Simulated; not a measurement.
# Pt3Y3Sn3, LDA: a self-consistent calculation at fixed positions

Program: an electronic-structure code (development build), plane waves with its own PAW datasets. The cell is a known structure type with other elements put in, then strained and with its atoms displaced. It was generated, and needn't be a real material.

## Input

Lengths are in Å, energies in eV and positions fractional. Keys for the starting density, mixing and convergence are left out.

```yaml
crystal:
  lattice:
    - [7.239958, 0.163509, 0.054689]
    - [-3.478376, 6.401805, -0.057265]
    - [0.029239, -0.018472, 4.119811]
  atoms:
    - { symbol: Pt, position: [0.315797, 0.647929, 0.949973] }
    - { symbol: Pt, position: [0.635628, 0.324282, 0.986034] }
    - { symbol: "Y", position: [0.584568, 0.997566, 0.498276] }
    - { symbol: "Y", position: [0.395735, 0.388066, 0.454001] }
    - { symbol: "Y", position: [0.969132, 0.614729, 0.498475] }
    - { symbol: Pt, position: [0.963024, 0.99252, 0.508335] }
    - { symbol: Sn, position: [0.226812, 0.984527, 0.970551] }
    - { symbol: Sn, position: [0.735073, 0.667523, 0.013973] }
    - { symbol: Sn, position: [0.00857, 0.233984, 0.037113] }
kpoints:
  mp_grid: { grid: [3, 3, 5], shift: [0.5, 0.5, 0.0] }
magnetization:
  spin_polarized: false
scf:
  occupations: { method: fermi_dirac }
  lower_state_search: "off"
hamiltonian:
  pseudopotentials: { kind: paw }
  xc: lda
basis:
  ecutwfc: 420
```

## Result

- Free energy: -65617.2355 eV per cell, -7290.8039 eV per atom (its zero depends on the PAW datasets)
- Energy extrapolated to zero smearing: -65617.1537 eV per cell
- Valence electrons: 129
- k-points at the start of the run: 23
- Spin: not polarised

Electrons near each atom are the smooth valence density's integral over a sphere (radii in Å: Pt 1.40, Y 1.40, Sn 1.40). The spheres may overlap, only waves up to 11 Å⁻¹ are summed, and the values aren't ionic charges.

| Atom | Electrons |
|---|---|
| Pt 1 | 16.97 |
| Pt 2 | 17.33 |
| Y 3 | 8.89 |
| Y 4 | 9.00 |
| Y 5 | 9.04 |
| Pt 6 | 17.23 |
| Sn 7 | 12.45 |
| Sn 8 | 12.80 |
| Sn 9 | 12.48 |

Long-wave Fourier components of the smooth valence density, as its integral over the cell times exp(-iG·r), in electrons:

| h k l | d, Å | Re | Im |
|---|---|---|---|
| 0 1 0 | 6.479 | 1.80 | -0.78 |
| 1 0 0 | 6.439 | 5.27 | 1.32 |
| 1 -1 0 | 6.200 | 11.1 | -5.93 |
| 0 0 1 | 4.119 | 22.2 | 2.63 |
| 1 1 0 | 3.783 | 22.6 | -1.77 |
| 1 -2 0 | 3.638 | 10.0 | 2.80 |
| 2 -1 0 | 3.617 | 26.8 | 12.0 |
| 0 1 -1 | 3.491 | -11.7 | -3.66 |
| 1 0 1 | 3.484 | -7.60 | -7.40 |
| 0 1 1 | 3.461 | -21.3 | -1.48 |
| 1 -1 1 | 3.459 | -8.32 | -9.70 |
| 1 0 -1 | 3.457 | -15.3 | -3.32 |
| 1 -1 -1 | 3.404 | -10.0 | -1.10 |
| 0 2 0 | 3.239 | 4.20 | -8.12 |

This state isn't known to be the ground state.
